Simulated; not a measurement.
# CaI, a composed functional: a self-consistent calculation at fixed positions

Program: an electronic-structure code (development build), plane waves with its own PAW datasets. The cell is a known structure type with other elements put in, then strained and with its atoms displaced. It was generated, and needn't be a real material.

## Input

Lengths are in Å, energies in eV and positions fractional. Keys for the starting density, mixing and convergence are left out.

```yaml
crystal:
  lattice:
    - [0.050259, 3.212545, 3.216822]
    - [3.29258, 0.025294, 3.241787]
    - [3.324079, 3.269009, -0.006205]
  atoms:
    - { symbol: Ca, position: [0.907087, 0.163761, 0.00989] }
    - { symbol: I, position: [0.492206, 0.436414, 0.464602] }
kpoints:
  mp_grid: { grid: [5, 5, 5], shift: [0.0, 0.5, 0.5] }
magnetization:
  spin_polarized: false
scf:
  occupations: { method: fermi_dirac, width: 0.0408 }
  lower_state_search: "off"
hamiltonian:
  pseudopotentials: { kind: paw }
  xc: { exchange: r2scan, correlation: pbesol }
basis:
  ecutwfc: 500
```

## Result

- Free energy: -9363.2488 eV per cell, -4681.6244 eV per atom (its zero depends on the PAW datasets)
- Energy extrapolated to zero smearing: -9363.2431 eV per cell
- Valence electrons: 27
- k-points at the start of the run: 63
- Spin: not polarised

Electrons near each atom are the smooth valence density's integral over a sphere (radii in Å: Ca 1.40, I 1.40). The spheres may overlap, only waves up to 11 Å⁻¹ are summed, and the values aren't ionic charges.

| Atom | Electrons |
|---|---|
| Ca 1 | 8.71 |
| I 2 | 15.31 |

Long-wave Fourier components of the smooth valence density, as its integral over the cell times exp(-iG·r), in electrons:

| h k l | d, Å | Re | Im |
|---|---|---|---|
| 0 0 1 | 3.786 | -5.16 | -3.09 |
| 1 1 1 | 3.776 | -3.60 | -10.8 |
| 0 1 0 | 3.738 | -7.59 | -10.4 |
| 1 0 0 | 3.699 | -6.44 | 3.05 |
| 0 1 1 | 3.282 | 11.5 | 1.00 |
| 1 1 0 | 3.232 | 15.0 | 2.05 |
| 1 0 1 | 3.227 | 15.5 | 5.86 |
| 1 1 2 | 2.331 | 8.60 | 3.71 |
| 1 2 1 | 2.310 | 3.86 | 2.40 |
| 1 0 -1 | 2.296 | 10.9 | 1.24 |
| 0 1 -1 | 2.295 | 10.1 | -2.26 |
| 1 -1 0 | 2.273 | 6.94 | 1.69 |
| 2 1 1 | 2.273 | 10.1 | 5.36 |
| 1 2 2 | 1.989 | -1.76 | -9.70 |

This state isn't known to be the ground state.
